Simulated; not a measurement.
# Li3Pt, HSE06 with spin-orbit coupling: a self-consistent calculation at fixed positions

Program: an electronic-structure code (development build), plane waves with its own PAW datasets. The cell is a known structure type with other elements put in, at an estimated volume. It was generated, and needn't be a real material.

## Input

Lengths are in Å, energies in eV and positions fractional. Keys for the starting density, mixing and convergence are left out.

```yaml
crystal:
  lattice:
    - [0.0, 3.078418, 3.078418]
    - [3.078418, 0.0, 3.078418]
    - [3.078418, 3.078418, 0.0]
  atoms:
    - { symbol: Li, position: [0.25, 0.25, 0.25] }
    - { symbol: Li, position: [0.75, 0.75, 0.75] }
    - { symbol: Li, position: [0.5, 0.5, 0.5] }
    - { symbol: Pt, position: [0.0, 0.0, 0.0] }
kpoints:
  mp_grid: { grid: [3, 3, 3], shift: [0, 0, 0] }
magnetization:
  noncollinear: true
  spin_orbit: true
scf:
  occupations: { method: gaussian, width: 0.0293 }
hamiltonian:
  pseudopotentials: { kind: paw_fr }
  xc: hse06
basis:
  ecutwfc: 420
```

## Result

The hybrid ran on the mesh above. Its free energy and density were then corrected to a 5×5×5 mesh, by adding the change that a PBE run showed between the two meshes.

- Free energy: -13152.6467 eV per cell, -3288.1617 eV per atom (its zero depends on the PAW datasets)
- Valence electrons: 27
- k-points at the start of the run: 4
- Spin: spinor wavefunctions, with every site's spin moment under 0.01 μB

Electrons near each atom are the smooth valence density's integral over a sphere (radii in Å: Li 1.40, Pt 1.40). The spheres may overlap, only waves up to 11 Å⁻¹ are summed, and the values aren't ionic charges.

| Atom | Electrons |
|---|---|
| Li 1 | 2.92 |
| Li 2 | 2.92 |
| Li 3 | 2.63 |
| Pt 4 | 16.94 |

Long-wave Fourier components of the smooth valence density, as its integral over the cell times exp(-iG·r), in electrons:

| h k l | d, Å | Re | Im |
|---|---|---|---|
| 0 0 1 | 3.555 | 10.5 | 0.00 |
| 0 1 0 | 3.555 | 10.5 | 0.00 |
| 1 0 0 | 3.555 | 10.5 | 0.00 |
| 1 1 1 | 3.555 | 10.5 | 0.00 |
| 0 1 1 | 3.078 | 9.24 | 0.00 |
| 1 0 1 | 3.078 | 9.24 | 0.00 |
| 1 1 0 | 3.078 | 9.24 | 0.00 |
| 0 1 -1 | 2.177 | 12.0 | 0.00 |
| 1 0 -1 | 2.177 | 12.0 | 0.00 |
| 1 1 2 | 2.177 | 12.0 | 0.00 |
| 1 -1 0 | 2.177 | 12.0 | 0.00 |
| 1 2 1 | 2.177 | 12.0 | 0.00 |
| 2 1 1 | 2.177 | 12.0 | 0.00 |
| 0 1 2 | 1.856 | 4.09 | 0.00 |

This state isn't known to be the ground state.
